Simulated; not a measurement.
# Zn2AuCu, a composed functional: a self-consistent calculation at fixed positions

Program: an electronic-structure code (development build), plane waves with its own PAW datasets. The cell is strained, with displaced atoms. It was generated, and needn't be a real material.

## Input

Lengths are in Å, energies in eV and positions fractional. Keys for the starting density, mixing and convergence are left out.

```yaml
crystal:
  lattice:
    - [0.066506, 3.07279, 3.009209]
    - [3.168452, 0.040736, 3.034979]
    - [3.192277, 3.122387, 0.01691]
  atoms:
    - { symbol: Zn, position: [0.262835, 0.234944, 0.242397] }
    - { symbol: Zn, position: [0.754772, 0.752639, 0.746646] }
    - { symbol: Au, position: [0.008635, 0.99299, 0.988836] }
    - { symbol: Cu, position: [0.505468, 0.509643, 0.495702] }
kpoints:
  mp_grid: { grid: [5, 5, 5], shift: [0.0, 0.0, 0.5] }
magnetization:
  spin_polarized: false
scf:
  occupations: { method: fermi_dirac }
  lower_state_search: "off"
hamiltonian:
  pseudopotentials: { kind: paw }
  xc:
    exchange: { pbe: { weight: 1.0, kappa: 1.296, mu: 0.1462 } }
    correlation: pbe
basis:
  ecutwfc: 420
```

## Result

- Free energy: -26206.9694 eV per cell, -6551.7424 eV per atom (its zero depends on the PAW datasets)
- Energy extrapolated to zero smearing: -26206.9535 eV per cell
- Valence electrons: 62
- k-points at the start of the run: 63
- Spin: not polarised

Electrons near each atom are the smooth valence density's integral over a sphere (radii in Å: Zn 1.40, Au 1.40, Cu 1.40). The spheres may overlap, only waves up to 11 Å⁻¹ are summed, and the values aren't ionic charges.

| Atom | Electrons |
|---|---|
| Zn 1 | 11.39 |
| Zn 2 | 11.39 |
| Au 3 | 17.99 |
| Cu 4 | 18.47 |

Long-wave Fourier components of the smooth valence density, as its integral over the cell times exp(-iG·r), in electrons:

| h k l | d, Å | Re | Im |
|---|---|---|---|
| 1 1 1 | 3.600 | -3.01 | 1.86 |
| 0 0 1 | 3.574 | -2.02 | 0.53 |
| 0 1 0 | 3.540 | -1.24 | 1.57 |
| 1 0 0 | 3.500 | -2.78 | -0.16 |
| 0 1 1 | 3.146 | 9.77 | -0.38 |
| 1 0 1 | 3.076 | 9.60 | 0.44 |
| 1 1 0 | 3.013 | 9.38 | -1.23 |
| 1 1 2 | 2.232 | 34.3 | 1.30 |
| 1 2 1 | 2.191 | 33.6 | 0.06 |
| 1 -1 0 | 2.168 | 33.4 | -1.73 |
| 1 0 -1 | 2.161 | 33.3 | -2.93 |
| 0 1 -1 | 2.156 | 33.3 | -1.20 |
| 2 1 1 | 2.149 | 33.2 | -1.68 |
| 1 2 2 | 1.908 | -3.16 | 2.36 |

This state isn't known to be the ground state.
